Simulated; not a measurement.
# S4Fe2K2, r2SCAN: a self-consistent calculation at fixed positions

Program: an electronic-structure code (development build), plane waves with its own PAW datasets. The cell matches entry 1527168 of the Crystallography Open Database, at 1.004 times its volume per atom.

## Input

Lengths are in Å, energies in eV and positions fractional. Keys for the starting density, mixing and convergence are left out.

```yaml
crystal:
  lattice:
    - [3.52946636, 5.64714618, 0.0]
    - [3.52946636, -5.64714618, 0.0]
    - [2.06910835, 0.0, -4.99527126]
  atoms:
    - { symbol: S, position: [0.306, 0.084, 0.9] }
    - { symbol: S, position: [0.916, 0.694, 0.6] }
    - { symbol: S, position: [0.694, 0.916, 0.1] }
    - { symbol: S, position: [0.084, 0.306, 0.4] }
    - { symbol: Fe, position: [0.992, 0.008, 0.75] }
    - { symbol: Fe, position: [0.008, 0.992, 0.25] }
    - { symbol: K, position: [0.355, 0.645, 0.75] }
    - { symbol: K, position: [0.645, 0.355, 0.25] }
kpoints:
  mp_grid: { grid: [3, 3, 4], shift: [0.0, 0.0, 0.0] }
magnetization:
  spin_polarized: true
scf:
  occupations: { method: fermi_dirac }
hamiltonian:
  pseudopotentials: { kind: paw }
  xc: r2scan
basis:
  ecutwfc: 500
```

## Result

- Free energy: -15688.2881 eV per cell, -1961.0360 eV per atom (its zero depends on the PAW datasets)
- Energy extrapolated to zero smearing: -15688.2876 eV per cell
- Valence electrons: 74
- k-points at the start of the run: 19 (the crystal's symmetry wasn't imposed)
- Spin: collinear
- Total spin moment of the cell: about 0.0 μB

Electrons near each atom are the smooth valence density's integral over a sphere (radii in Å: S 1.32, Fe 1.40, K 1.40). The spheres may overlap, only waves up to 11 Å⁻¹ are summed, and the values aren't ionic charges. The spin moments are the program's own, from other spheres that don't overlap.

| Atom | Electrons | Spin moment, μB |
|---|---|---|
| S 1 | 5.41 | -0.01 |
| S 2 | 5.41 | -0.01 |
| S 3 | 5.41 | 0.01 |
| S 4 | 5.41 | 0.01 |
| Fe 5 | 15.82 | 3.24 |
| Fe 6 | 15.82 | -3.24 |
| K 7 | 7.82 | 0.00 |
| K 8 | 7.82 | 0.00 |

Long-wave Fourier components of the smooth valence density, as its integral over the cell times exp(-iG·r), in electrons:

| h k l | d, Å | Re | Im |
|---|---|---|---|
| 0 1 0 | 5.648 | 24.5 | 0.00 |
| 1 0 0 | 5.648 | 24.5 | 0.00 |
| 1 -1 0 | 5.647 | 28.1 | 0.00 |
| 0 1 1 | 4.567 | -2.91 | 0.00 |
| 1 0 1 | 4.567 | 2.91 | 0.00 |
| 1 -1 1 | 3.741 | -5.70 | 0.00 |
| 1 -1 -1 | 3.741 | 5.70 | 0.00 |
| 1 1 0 | 3.261 | 25.2 | 0.00 |
| 1 -2 0 | 3.260 | 31.1 | 0.00 |
| 2 -1 0 | 3.260 | 31.1 | 0.00 |
| 0 1 -1 | 3.246 | 14.8 | 0.00 |
| 1 0 -1 | 3.246 | -14.8 | 0.00 |
| 1 -2 -1 | 3.006 | 4.57 | 0.00 |
| 2 -1 1 | 3.006 | -4.57 | 0.00 |

This state isn't known to be the ground state.
